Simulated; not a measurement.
# Bi4, PBE: a self-consistent calculation at fixed positions

Program: an electronic-structure code (development build), plane waves with its own PAW datasets. The cell is strained, with displaced atoms. It was generated, and needn't be a real material.

## Input

Lengths are in Å, energies in eV and positions fractional. Keys for the starting density, mixing and convergence are left out.

```yaml
crystal:
  lattice:
    - [4.48748, 2.650855, -3.922591]
    - [-2.244717, 3.980982, 0.001999]
    - [2.263829, 1.340033, 3.955437]
  atoms:
    - { symbol: Bi, position: [0.245843, 0.485769, 0.968541] }
    - { symbol: Bi, position: [0.756388, 0.949291, 0.468896] }
    - { symbol: Bi, position: [0.262271, 0.997605, 0.541619] }
    - { symbol: Bi, position: [0.698175, 0.504005, 0.010879] }
kpoints:
  mp_grid: { grid: [3, 4, 4], shift: [0.0, 0.0, 0.0] }
magnetization:
  spin_polarized: false
scf:
  occupations: { method: fermi_dirac }
  lower_state_search: "off"
hamiltonian:
  pseudopotentials: { kind: paw }
  xc: pbe
basis:
  ecutwfc: 420
```

## Result

- Free energy: -49586.1499 eV per cell, -12396.5375 eV per atom (its zero depends on the PAW datasets)
- Energy extrapolated to zero smearing: -49586.1373 eV per cell
- Valence electrons: 60
- k-points at the start of the run: 26
- Spin: not polarised

Electrons near each atom are the smooth valence density's integral over a sphere (radii in Å: Bi 1.40). The spheres may overlap, only waves up to 11 Å⁻¹ are summed, and the values aren't ionic charges.

| Atom | Electrons |
|---|---|
| Bi 1 | 12.83 |
| Bi 2 | 12.79 |
| Bi 3 | 12.80 |
| Bi 4 | 12.82 |

Long-wave Fourier components of the smooth valence density, as its integral over the cell times exp(-iG·r), in electrons:

| h k l | d, Å | Re | Im |
|---|---|---|---|
| 1 0 0 | 6.511 | -4.23 | -0.63 |
| 0 0 1 | 4.742 | 0.35 | 2.15 |
| 0 1 0 | 4.569 | -0.51 | 2.90 |
| 1 0 -1 | 3.944 | -9.80 | -0.52 |
| 1 1 0 | 3.770 | -1.52 | 0.02 |
| 1 0 1 | 3.731 | 4.41 | -0.51 |
| 1 -1 0 | 3.711 | 6.39 | 0.00 |
| 0 1 1 | 3.312 | -33.0 | -3.81 |
| 0 1 -1 | 3.269 | -33.9 | -2.84 |
| 2 0 0 | 3.256 | -32.3 | -3.64 |
| 1 -1 -1 | 2.987 | -0.23 | 1.47 |
| 1 1 -1 | 2.985 | 2.57 | 0.38 |
| 1 1 1 | 2.918 | 5.31 | 0.29 |
| 1 -1 1 | 2.862 | 2.46 | -0.12 |

This state isn't known to be the ground state.
